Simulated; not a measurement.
# CuGaFe2, a composed functional: a self-consistent calculation at fixed positions

Program: an electronic-structure code (development build), plane waves with its own PAW datasets. The cell is a known structure type with other elements put in, then strained and with its atoms displaced. It was generated, and needn't be a real material.

## Input

Lengths are in Å, energies in eV and positions fractional. Keys for the starting density, mixing and convergence are left out.

```yaml
crystal:
  lattice:
    - [0.003367, 2.872608, 2.92293]
    - [2.834544, 0.003083, 2.923215]
    - [2.78715, 2.825498, 0.050477]
  atoms:
    - { symbol: Cu, position: [0.46359, 0.473815, 0.506004] }
    - { symbol: Ga, position: [0.968629, 0.935173, 0.050162] }
    - { symbol: Fe, position: [0.297959, 0.221747, 0.223568] }
    - { symbol: Fe, position: [0.667739, 0.804435, 0.860728] }
kpoints:
  mp_grid: { grid: [5, 5, 6], shift: [0.0, 0.5, 0.0] }
magnetization:
  spin_polarized: false
scf:
  occupations: { method: cold, width: 0.0469 }
  lower_state_search: "off"
hamiltonian:
  pseudopotentials: { kind: paw }
  xc: { exchange: r2scan, correlation: pbe }
basis:
  ecutwfc: 500
```

## Result

- Free energy: -19387.2123 eV per cell, -4846.8031 eV per atom (its zero depends on the PAW datasets)
- Energy extrapolated to zero smearing: -19387.2123 eV per cell
- Valence electrons: 64
- k-points at the start of the run: 76
- Spin: not polarised

Electrons near each atom are the smooth valence density's integral over a sphere (radii in Å: Cu 1.40, Ga 1.40, Fe 1.40). The spheres may overlap, only waves up to 11 Å⁻¹ are summed, and the values aren't ionic charges.

| Atom | Electrons |
|---|---|
| Cu 1 | 19.17 |
| Ga 2 | 12.78 |
| Fe 3 | 16.24 |
| Fe 4 | 16.45 |

Long-wave Fourier components of the smooth valence density, as the integral over the cell of the density times exp(-iG·r), in electrons:

| h k l | d, Å | Re | Im |
|---|---|---|---|
| 1 1 1 | 3.312 | -11.6 | -0.93 |
| 0 1 0 | 3.309 | 0.05 | 0.81 |
| 1 0 0 | 3.308 | -15.1 | -2.60 |
| 0 0 1 | 3.236 | 3.70 | -5.01 |
| 1 1 0 | 2.897 | -1.65 | 10.1 |
| 1 0 1 | 2.847 | 0.79 | 5.18 |
| 0 1 1 | 2.809 | 6.81 | 8.43 |
| 2 1 1 | 2.049 | 32.6 | 7.44 |
| 1 2 1 | 2.035 | 29.2 | 5.61 |
| 1 -1 0 | 2.015 | 31.1 | 1.81 |
| 0 1 -1 | 2.013 | 32.7 | 9.92 |
| 1 0 -1 | 1.999 | 27.3 | 10.4 |
| 1 1 2 | 1.984 | 28.5 | -2.68 |
| 2 2 1 | 1.754 | -1.67 | -2.49 |

This state isn't known to be the ground state. Spin polarisation was switched off, and a magnetic state may lie much lower.
